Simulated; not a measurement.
# Mg2Cu4O6, PBE +U: a self-consistent calculation at fixed positions

Program: an electronic-structure code (development build), plane waves with its own PAW datasets. The cell matches entry 2002199 of the Crystallography Open Database, at 1.026 times its volume per atom.

## Input

Lengths are in Å, energies in eV and positions fractional. Keys for the starting density, mixing and convergence are left out.

```yaml
crystal:
  lattice:
    - [4.03427347, 0.0, 0.0]
    - [0.0, 9.43011423, 0.0]
    - [0.0, 0.0, 3.21733309]
  atoms:
    - { symbol: Mg, position: [0.25, 0.25, 0.369] }
    - { symbol: Mg, position: [0.75, 0.75, 0.631] }
    - { symbol: Cu, position: [0.75, 0.086, 0.82] }
    - { symbol: Cu, position: [0.75, 0.414, 0.82] }
    - { symbol: Cu, position: [0.25, 0.914, 0.18] }
    - { symbol: Cu, position: [0.25, 0.586, 0.18] }
    - { symbol: O, position: [0.75, 0.25, 0.453] }
    - { symbol: O, position: [0.25, 0.75, 0.547] }
    - { symbol: O, position: [0.25, 0.094, 0.869] }
    - { symbol: O, position: [0.25, 0.406, 0.869] }
    - { symbol: O, position: [0.75, 0.906, 0.131] }
    - { symbol: O, position: [0.75, 0.594, 0.131] }
kpoints:
  mp_grid: { grid: [5, 2, 6], shift: [0.0, 0.5, 0.0] }
magnetization:
  spin_polarized: true
scf:
  occupations: { method: cold, width: 0.2023 }
hamiltonian:
  pseudopotentials: { kind: paw }
  xc: pbe
  hubbard:
    projectors: all-electron-ortho-atomic
    sites: [{ species: Cu, l: d, u_eff: 5.29 }]
basis:
  ecutwfc: 420
```

## Result

- Free energy: -33748.7082 eV per cell, -2812.3923 eV per atom (its zero depends on the PAW datasets)
- Energy extrapolated to zero smearing: -33748.7133 eV per cell
- Valence electrons: 132
- k-points at the start of the run: 30 (the crystal's symmetry wasn't imposed)
- Spin: collinear
- Total spin moment of the cell: about -3.9 μB

Electrons near each atom are the smooth valence density's integral over a sphere (radii in Å: Mg 1.40, Cu 1.40, O 0.95). The spheres may overlap, only waves up to 11 Å⁻¹ are summed, and the values aren't ionic charges. The spin moments are the program's own, from other spheres that don't overlap.

| Atom | Electrons | Spin moment, μB |
|---|---|---|
| Mg 1 | 9.54 | 0.00 |
| Mg 2 | 9.54 | 0.00 |
| Cu 3 | 18.85 | -0.63 |
| Cu 4 | 18.85 | -0.63 |
| Cu 5 | 18.85 | -0.63 |
| Cu 6 | 18.85 | -0.63 |
| O 7 | 5.74 | -0.19 |
| O 8 | 5.74 | -0.19 |
| O 9 | 5.70 | -0.22 |
| O 10 | 5.70 | -0.22 |
| O 11 | 5.70 | -0.22 |
| O 12 | 5.70 | -0.22 |

Long-wave Fourier components of the smooth valence density, as its integral over the cell times exp(-iG·r), in electrons:

| h k l | d, Å | Re | Im |
|---|---|---|---|
| 0 2 0 | 4.715 | 12.1 | 0.00 |
| 1 1 0 | 3.709 | 15.6 | 0.00 |
| 1 -1 0 | 3.709 | -15.6 | 0.00 |
| 0 0 1 | 3.217 | 19.1 | 0.00 |
| 0 1 1 | 3.045 | 21.3 | 0.00 |
| 0 1 -1 | 3.045 | -21.3 | 0.00 |
| 0 2 1 | 2.658 | 32.1 | 0.00 |
| 0 2 -1 | 2.658 | 32.1 | 0.00 |
| 1 0 1 | 2.515 | -43.7 | 0.00 |
| 1 0 -1 | 2.515 | 43.7 | 0.00 |
| 1 3 0 | 2.480 | 42.6 | 0.00 |
| 1 -3 0 | 2.480 | -42.6 | 0.00 |
| 1 1 1 | 2.430 | 7.12 | 0.00 |
| 1 1 -1 | 2.430 | 7.12 | 0.00 |

This state isn't known to be the ground state.
